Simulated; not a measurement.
# Mn2Nb2As2, PBE: a self-consistent calculation at fixed positions

Program: an electronic-structure code (development build), plane waves with its own PAW datasets. The cell is a known structure type with other elements put in, then strained and with its atoms displaced. It was generated, and needn't be a real material.

## Input

Lengths are in Å, energies in eV and positions fractional. Keys for the starting density, mixing and convergence are left out.

```yaml
crystal:
  lattice:
    - [3.770867, -0.104127, -0.063932]
    - [-0.104127, 3.81461, -0.009644]
    - [-0.111357, -0.016798, 6.526086]
  atoms:
    - { symbol: Mn, position: [0.033375, 0.550766, 0.347159] }
    - { symbol: Mn, position: [0.534298, 0.991132, 0.613836] }
    - { symbol: Nb, position: [0.006312, 0.018328, 0.009024] }
    - { symbol: Nb, position: [0.533351, 0.522398, 0.954844] }
    - { symbol: As, position: [0.986568, 0.44839, 0.722456] }
    - { symbol: As, position: [0.414279, 0.01238, 0.243928] }
kpoints:
  mp_grid: { grid: [5, 5, 3], shift: [0.5, 0.0, 0.0] }
magnetization:
  spin_polarized: false
scf:
  occupations: { method: cold, width: 0.0732 }
  lower_state_search: "off"
hamiltonian:
  pseudopotentials: { kind: paw }
  xc: pbe
basis:
  ecutwfc: 420
```

## Result

- Free energy: -26610.6581 eV per cell, -4435.1097 eV per atom (its zero depends on the PAW datasets)
- Energy extrapolated to zero smearing: -26610.6584 eV per cell
- Valence electrons: 86
- k-points at the start of the run: 38
- Spin: not polarised

Electrons near each atom are the smooth valence density's integral over a sphere (radii in Å: Mn 1.40, Nb 1.40, As 1.40). The spheres may overlap, only waves up to 11 Å⁻¹ are summed, and the values aren't ionic charges.

| Atom | Electrons |
|---|---|
| Mn 1 | 14.46 |
| Mn 2 | 14.38 |
| Nb 3 | 12.12 |
| Nb 4 | 11.89 |
| As 5 | 14.67 |
| As 6 | 14.88 |

Long-wave Fourier components of the smooth valence density, as its integral over the cell times exp(-iG·r), in electrons:

| h k l | d, Å | Re | Im |
|---|---|---|---|
| 0 0 1 | 6.523 | 1.79 | 0.05 |
| 0 1 0 | 3.810 | 1.19 | 0.03 |
| 1 0 0 | 3.765 | 1.81 | -3.42 |
| 1 0 -1 | 3.310 | 10.6 | -0.79 |
| 0 1 -1 | 3.299 | -4.46 | 5.59 |
| 0 1 1 | 3.281 | 4.78 | -9.07 |
| 0 0 2 | 3.262 | -9.03 | -1.78 |
| 1 0 1 | 3.213 | -9.90 | 1.52 |
| 1 -1 0 | 2.755 | -23.9 | -1.66 |
| 1 1 0 | 2.607 | -22.9 | -4.28 |
| 1 -1 -1 | 2.557 | 33.9 | -3.55 |
| 1 -1 1 | 2.520 | 14.3 | -0.20 |
| 1 0 -2 | 2.508 | -7.10 | -5.88 |
| 0 1 -2 | 2.486 | 7.82 | 20.8 |

This state isn't known to be the ground state.
